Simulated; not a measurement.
# Se8Mo6Sr, r2SCAN: a self-consistent calculation at fixed positions

Program: an electronic-structure code (development build), plane waves with its own PAW datasets. The cell is a known structure type with other elements put in, then strained and with its atoms displaced. It was generated, and needn't be a real material.

## Input

Lengths are in Å, energies in eV and positions fractional. Keys for the starting density, mixing and convergence are left out.

```yaml
crystal:
  lattice:
    - [6.591014, -0.039676, -0.097348]
    - [0.07559, 6.890337, 0.201577]
    - [0.017259, 0.32099, 6.78723]
  atoms:
    - { symbol: Se, position: [0.36939, 0.148742, 0.719137] }
    - { symbol: Se, position: [0.737139, 0.380205, 0.141224] }
    - { symbol: Se, position: [0.148444, 0.762179, 0.338889] }
    - { symbol: Se, position: [0.620622, 0.85561, 0.303514] }
    - { symbol: Se, position: [0.23604, 0.602775, 0.846067] }
    - { symbol: Se, position: [0.856439, 0.21382, 0.587855] }
    - { symbol: Se, position: [0.21261, 0.25931, 0.258694] }
    - { symbol: Se, position: [0.78347, 0.733182, 0.751831] }
    - { symbol: Mo, position: [0.200302, 0.440109, 0.564595] }
    - { symbol: Mo, position: [0.572445, 0.217143, 0.424334] }
    - { symbol: Mo, position: [0.438641, 0.552207, 0.214621] }
    - { symbol: Mo, position: [0.766044, 0.564973, 0.42083] }
    - { symbol: Mo, position: [0.426353, 0.749716, 0.606598] }
    - { symbol: Mo, position: [0.577183, 0.459655, 0.773697] }
    - { symbol: Sr, position: [0.000455, 0.005992, 0.989969] }
kpoints:
  mp_grid: { grid: [3, 3, 3], shift: [0.0, 0.0, 0.0] }
magnetization:
  spin_polarized: false
scf:
  occupations: { method: gaussian, width: 0.2604 }
  lower_state_search: "off"
hamiltonian:
  pseudopotentials: { kind: paw }
  xc: r2scan
basis:
  ecutwfc: 500
```

## Result

- Free energy: -77192.1000 eV per cell, -5146.1400 eV per atom (its zero depends on the PAW datasets)
- Energy extrapolated to zero smearing: -77191.9825 eV per cell
- Valence electrons: 222
- k-points at the start of the run: 14
- Spin: not polarised

Electrons near each atom are the smooth valence density's integral over a sphere (radii in Å: Se 1.40, Mo 1.40, Sr 1.40). The spheres may overlap, only waves up to 11 Å⁻¹ are summed, and the values aren't ionic charges.

| Atom | Electrons |
|---|---|
| Se 1 | 15.36 |
| Se 2 | 15.57 |
| Se 3 | 15.25 |
| Se 4 | 15.51 |
| Se 5 | 15.66 |
| Se 6 | 15.50 |
| Se 7 | 15.29 |
| Se 8 | 15.42 |
| Mo 9 | 12.99 |
| Mo 10 | 13.17 |
| Mo 11 | 12.94 |
| Mo 12 | 13.10 |
| Mo 13 | 13.15 |
| Mo 14 | 13.00 |
| Sr 15 | 8.01 |

Long-wave Fourier components of the smooth valence density, as its integral over the cell times exp(-iG·r), in electrons:

| h k l | d, Å | Re | Im |
|---|---|---|---|
| 0 1 0 | 6.873 | -38.3 | 0.01 |
| 0 0 1 | 6.774 | -41.0 | -1.84 |
| 1 0 0 | 6.591 | -27.2 | 0.66 |
| 0 1 1 | 5.021 | -4.06 | 1.95 |
| 1 1 0 | 4.770 | 10.8 | -0.05 |
| 1 0 -1 | 4.755 | 4.76 | -2.57 |
| 1 -1 0 | 4.744 | 9.23 | 2.65 |
| 1 0 1 | 4.694 | 13.1 | -4.08 |
| 0 1 -1 | 4.650 | 2.96 | 4.50 |
| 1 -1 -1 | 4.005 | 15.4 | -10.5 |
| 1 1 1 | 3.983 | 6.74 | -3.01 |
| 1 1 -1 | 3.822 | 22.6 | 4.52 |
| 1 -1 1 | 3.777 | 13.6 | -3.54 |
| 0 2 0 | 3.437 | -32.3 | -9.39 |

This state isn't known to be the ground state.
